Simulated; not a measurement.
# YOs2Si2, PBE: a self-consistent calculation at fixed positions

Program: an electronic-structure code (development build), plane waves with its own PAW datasets. The cell matches entry 1538234 of the Crystallography Open Database, at 1.034 times its volume per atom.

## Input

Lengths are in Å, energies in eV and positions fractional. Keys for the starting density, mixing and convergence are left out.

```yaml
crystal:
  lattice:
    - [0.0, 4.182128, 0.0]
    - [4.182128, 0.0, 0.0]
    - [2.091064, 2.091064, -4.900151]
  atoms:
    - { symbol: "Y", position: [0.0, 0.0, 0.0] }
    - { symbol: Os, position: [0.75, 0.25, 0.5] }
    - { symbol: Os, position: [0.25, 0.75, 0.5] }
    - { symbol: Si, position: [0.375, 0.375, 0.25] }
    - { symbol: Si, position: [0.625, 0.625, 0.75] }
kpoints:
  mp_grid: { grid: [5, 5, 4], shift: [0.0, 0.0, 0.5] }
magnetization:
  spin_polarized: false
scf:
  occupations: { method: fermi_dirac }
  lower_state_search: "off"
hamiltonian:
  pseudopotentials: { kind: paw }
  xc: pbe
basis:
  ecutwfc: 420
```

## Result

- Free energy: -27892.9428 eV per cell, -5578.5886 eV per atom (its zero depends on the PAW datasets)
- Energy extrapolated to zero smearing: -27892.8935 eV per cell
- Valence electrons: 51
- k-points at the start of the run: 30
- Spin: not polarised

Electrons near each atom are the smooth valence density's integral over a sphere (radii in Å: Y 1.40, Os 1.40, Si 1.40). The spheres may overlap, only waves up to 11 Å⁻¹ are summed, and the values aren't ionic charges.

| Atom | Electrons |
|---|---|
| Y 1 | 8.84 |
| Os 2 | 15.06 |
| Os 3 | 15.06 |
| Si 4 | 4.01 |
| Si 5 | 4.01 |

Long-wave Fourier components of the smooth valence density, as its integral over the cell times exp(-iG·r), in electrons:

| h k l | d, Å | Re | Im |
|---|---|---|---|
| 0 0 1 | 4.900 | -17.7 | 0.00 |
| 0 1 0 | 3.846 | 4.07 | 0.00 |
| 0 1 1 | 3.846 | 4.07 | 0.00 |
| 1 0 0 | 3.846 | 4.07 | 0.00 |
| 1 0 1 | 3.846 | 4.07 | 0.00 |
| 1 1 1 | 2.957 | -10.7 | 0.00 |
| 1 -1 0 | 2.957 | -10.7 | 0.00 |
| 0 1 2 | 2.574 | 5.21 | 0.00 |
| 0 1 -1 | 2.574 | 5.20 | 0.00 |
| 1 0 2 | 2.574 | 5.21 | 0.00 |
| 1 0 -1 | 2.574 | 5.20 | 0.00 |
| 1 1 0 | 2.532 | 19.0 | 0.00 |
| 1 1 2 | 2.532 | 19.0 | 0.00 |
| 1 -1 1 | 2.532 | 19.0 | 0.00 |

This state isn't known to be the ground state.
